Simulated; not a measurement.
# Sb4Li4Mn4O2, PBE +U: a self-consistent calculation at fixed positions

Program: an electronic-structure code (development build), plane waves with its own PAW datasets. The cell is a known structure type with other elements put in, at an estimated volume. It was generated, and needn't be a real material.

## Input

Lengths are in Å, energies in eV and positions fractional. Keys for the starting density, mixing and convergence are left out.

```yaml
crystal:
  lattice:
    - [3.89940777, 3.89940777, 0.0]
    - [5.84911165, 1.94970388, -7.77417723]
    - [1.94970388, 5.84911165, -7.77417723]
  atoms:
    - { symbol: Sb, position: [0.24298, 0.87851, 0.87851] }
    - { symbol: Sb, position: [0.74298, 0.37851, 0.37851] }
    - { symbol: Sb, position: [0.25702, 0.62149, 0.62149] }
    - { symbol: Sb, position: [0.75702, 0.12149, 0.12149] }
    - { symbol: Li, position: [0.1376, 0.1812, 0.1812] }
    - { symbol: Li, position: [0.6376, 0.6812, 0.6812] }
    - { symbol: Li, position: [0.3624, 0.3188, 0.3188] }
    - { symbol: Li, position: [0.8624, 0.8188, 0.8188] }
    - { symbol: Mn, position: [0.25, 0.75, 0.25], spin: 4.5 }
    - { symbol: Mn, position: [0.75, 0.25, 0.75], spin: 4.5 }
    - { symbol: Mn, position: [0.25, 0.25, 0.75], spin: -4.5 }
    - { symbol: Mn, position: [0.75, 0.75, 0.25], spin: -4.5 }
    - { symbol: O, position: [0.0, 0.5, 0.5] }
    - { symbol: O, position: [0.5, 0.0, 0.0] }
kpoints:
  mp_grid: { grid: [4, 4, 4], shift: [0.0, 0.5, 0.5] }
magnetization:
  spin_polarized: true
scf:
  occupations: { method: cold, width: 0.0708 }
hamiltonian:
  pseudopotentials: { kind: paw }
  xc: pbe
  hubbard:
    projectors: all-electron-ortho-atomic
    sites: [{ species: Mn, l: d, u: 6.78, j: 0.79 }]
basis:
  ecutwfc: 420
```

## Result

- Free energy: -43478.6767 eV per cell, -3105.6198 eV per atom (its zero depends on the PAW datasets)
- Energy extrapolated to zero smearing: -43478.6775 eV per cell
- Valence electrons: 144
- k-points at the start of the run: 22
- Spin: collinear
- Total spin moment of the cell: about 0.0 μB

Electrons near each atom are the smooth valence density's integral over a sphere (radii in Å: Sb 1.40, Li 1.40, Mn 1.40, O 0.95). The spheres may overlap, only waves up to 11 Å⁻¹ are summed, and the values aren't ionic charges. The spin moments are the program's own, from other spheres that don't overlap.

| Atom | Electrons | Spin moment, μB |
|---|---|---|
| Sb 1 | 13.34 | 0.00 |
| Sb 2 | 13.34 | 0.00 |
| Sb 3 | 13.34 | 0.00 |
| Sb 4 | 13.34 | 0.00 |
| Li 5 | 2.57 | 0.00 |
| Li 6 | 2.57 | 0.00 |
| Li 7 | 2.57 | 0.00 |
| Li 8 | 2.57 | 0.00 |
| Mn 9 | 14.81 | 3.58 |
| Mn 10 | 14.81 | 3.58 |
| Mn 11 | 14.81 | -3.58 |
| Mn 12 | 14.81 | -3.58 |
| O 13 | 5.83 | 0.00 |
| O 14 | 5.83 | 0.00 |

Long-wave Fourier components of the smooth valence density, as its integral over the cell times exp(-iG·r), in electrons:

| h k l | d, Å | Re | Im |
|---|---|---|---|
| 0 1 1 | 7.774 | 62.9 | 0.00 |
| 0 2 2 | 3.887 | 13.0 | 0.00 |
| 1 2 1 | 3.782 | 17.1 | 0.00 |
| 1 1 0 | 3.782 | 17.1 | 0.00 |
| 1 1 2 | 3.782 | 17.1 | 0.00 |
| 1 0 1 | 3.782 | 17.1 | 0.00 |
| 1 0 -1 | 3.116 | -26.2 | 0.00 |
| 1 3 2 | 3.116 | -26.2 | 0.00 |
| 1 2 3 | 3.116 | -26.2 | 0.00 |
| 1 -1 0 | 3.116 | -26.2 | 0.00 |
| 0 1 -1 | 2.757 | 9.18 | 0.00 |
| 2 2 2 | 2.757 | 9.18 | 0.00 |
| 0 0 2 | 2.599 | -32.5 | 0.00 |
| 2 1 1 | 2.599 | -32.5 | 0.00 |

This state isn't known to be the ground state.
